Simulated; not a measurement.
# CdCrF6, PBE +U: a self-consistent calculation at fixed positions

Program: an electronic-structure code (development build), plane waves with its own PAW datasets. The cell is strained, with displaced atoms. It was generated, and needn't be a real material.

## Input

Lengths are in Å, energies in eV and positions fractional. Keys for the starting density, mixing and convergence are left out.

```yaml
crystal:
  lattice:
    - [2.617478, 4.490376, 0.058733]
    - [-2.517337, 4.432559, -0.013021]
    - [0.032115, -2.950222, 4.677059]
  atoms:
    - { symbol: Cd, position: [0.489767, 0.505708, 0.497772] }
    - { symbol: Cr, position: [0.034377, 0.984539, 0.054481] }
    - { symbol: F, position: [0.170815, 0.652945, 0.715449] }
    - { symbol: F, position: [0.911339, 0.216749, 0.766467] }
    - { symbol: F, position: [0.621715, 0.912594, 0.762727] }
    - { symbol: F, position: [0.764851, 0.399198, 0.227151] }
    - { symbol: F, position: [0.062315, 0.782682, 0.210356] }
    - { symbol: F, position: [0.420391, 0.070872, 0.245838] }
kpoints:
  mp_grid: { grid: [4, 4, 4], shift: [0.5, 0.0, 0.5] }
magnetization:
  spin_polarized: true
scf:
  occupations: { method: methfessel_paxton, width: 0.0319 }
hamiltonian:
  pseudopotentials: { kind: paw }
  xc: pbe
  hubbard:
    projectors: all-electron-ortho-atomic
    sites: [{ species: Cr, l: d, u_eff: 6.26 }]
    double_counting: amf
basis:
  ecutwfc: 420
```

## Result

- Free energy: -16484.3627 eV per cell, -2060.5453 eV per atom (its zero depends on the PAW datasets)
- Energy extrapolated to zero smearing: -16484.3627 eV per cell
- Valence electrons: 76
- k-points at the start of the run: 32
- Spin: collinear
- Total spin moment of the cell: about 0.0 μB

Electrons near each atom are the smooth valence density's integral over a sphere (radii in Å: Cd 1.40, Cr 1.40, F 0.96). The spheres may overlap, only waves up to 11 Å⁻¹ are summed, and the values aren't ionic charges. The spin moments are the program's own, from other spheres that don't overlap.

| Atom | Electrons | Spin moment, μB |
|---|---|---|
| Cd 1 | 18.74 | 0.00 |
| Cr 2 | 14.91 | 0.00 |
| F 3 | 6.69 | -0.01 |
| F 4 | 6.67 | 0.00 |
| F 5 | 6.67 | 0.00 |
| F 6 | 6.67 | 0.01 |
| F 7 | 6.89 | 0.01 |
| F 8 | 6.69 | 0.00 |

Eigenvalues of the Hubbard occupation matrices (spin up; spin down):

- Cr 2 3d: 0.14 0.23 0.30 0.35 0.98; 0.14 0.23 0.29 0.35 0.98

Long-wave Fourier components of the smooth valence density, as its integral over the cell times exp(-iG·r), in electrons:

| h k l | d, Å | Re | Im |
|---|---|---|---|
| 0 0 1 | 4.691 | -3.50 | -3.62 |
| 1 0 0 | 4.316 | -0.86 | -0.23 |
| 1 1 -1 | 4.240 | -1.91 | 0.38 |
| 0 1 0 | 4.183 | -0.22 | 3.44 |
| 1 1 0 | 3.784 | 26.6 | 0.95 |
| 0 1 -1 | 3.767 | 28.0 | 1.79 |
| 1 0 -1 | 3.737 | 27.3 | 1.06 |
| 1 0 1 | 2.810 | 19.7 | 0.77 |
| 1 1 -2 | 2.749 | 16.0 | 6.76 |
| 0 1 1 | 2.724 | 19.6 | -1.83 |
| 2 1 -1 | 2.598 | 9.15 | 1.85 |
| 1 -1 0 | 2.566 | 4.76 | -3.88 |
| 1 2 -1 | 2.549 | 4.91 | 2.93 |
| 0 1 -2 | 2.393 | -13.2 | 3.22 |

This state isn't known to be the ground state.
